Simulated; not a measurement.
# Se4HgIn2, PBE with spin-orbit coupling: a self-consistent calculation at fixed positions

Program: an electronic-structure code (development build), plane waves with its own PAW datasets. The cell is strained, with displaced atoms. It was generated, and needn't be a real material.

## Input

Lengths are in Å, energies in eV and positions fractional. Keys for the starting density, mixing and convergence are left out.

```yaml
crystal:
  lattice:
    - [-0.00051, 5.831708, 0.00038]
    - [5.829784, -0.00051, -0.000194]
    - [2.914836, 2.915211, -5.968336]
  atoms:
    - { symbol: Se, position: [0.362586, 0.416334, 0.716707] }
    - { symbol: Se, position: [0.601023, 0.118047, 0.269842] }
    - { symbol: Se, position: [0.87744, 0.859062, 0.732938] }
    - { symbol: Se, position: [0.166253, 0.66643, 0.256341] }
    - { symbol: Hg, position: [0.991964, 0.987853, 0.992008] }
    - { symbol: In, position: [0.738218, 0.26982, 0.5106] }
    - { symbol: In, position: [0.530432, 0.492598, 0.969829] }
kpoints:
  mp_grid: { grid: [4, 4, 3], shift: [0.0, 0.0, 0.5] }
magnetization:
  noncollinear: true
  spin_orbit: true
scf:
  occupations: { method: cold, width: 0.0247 }
hamiltonian:
  pseudopotentials: { kind: paw_fr }
  xc: pbe
basis:
  ecutwfc: 420
```

## Result

- Free energy: -46933.2722 eV per cell, -6704.7532 eV per atom (its zero depends on the PAW datasets)
- Energy extrapolated to zero smearing: -46933.2722 eV per cell
- Valence electrons: 110
- k-points at the start of the run: 26
- Spin: spinor wavefunctions, with every site's spin moment under 0.01 μB

Electrons near each atom are the smooth valence density's integral over a sphere (radii in Å: Se 1.40, Hg 1.40, In 1.40). The spheres may overlap, only waves up to 11 Å⁻¹ are summed, and the values aren't ionic charges.

| Atom | Electrons |
|---|---|
| Se 1 | 15.05 |
| Se 2 | 15.01 |
| Se 3 | 15.11 |
| Se 4 | 14.91 |
| Hg 5 | 18.62 |
| In 6 | 11.49 |
| In 7 | 11.55 |

Long-wave Fourier components of the smooth valence density, as the integral over the cell of the density times exp(-iG·r), in electrons:

| h k l | d, Å | Re | Im |
|---|---|---|---|
| 0 0 1 | 5.968 | 10.4 | 3.31 |
| 1 0 0 | 5.240 | 2.50 | 8.54 |
| 1 0 1 | 5.240 | 5.17 | -2.92 |
| 0 1 1 | 5.239 | 7.88 | 4.70 |
| 0 1 0 | 5.238 | 5.11 | -3.08 |
| 1 -1 0 | 4.123 | 14.4 | -3.08 |
| 1 1 1 | 4.123 | 13.3 | -4.50 |
| 1 -1 -1 | 3.393 | 31.3 | -48.5 |
| 1 -1 1 | 3.392 | 24.9 | 46.3 |
| 1 1 0 | 3.392 | 34.7 | 45.0 |
| 1 1 2 | 3.392 | 28.5 | -40.6 |
| 1 0 -1 | 3.287 | 11.2 | -8.66 |
| 1 0 2 | 3.287 | 5.08 | 11.4 |
| 0 1 2 | 3.287 | 3.92 | -10.3 |

This state isn't known to be the ground state.
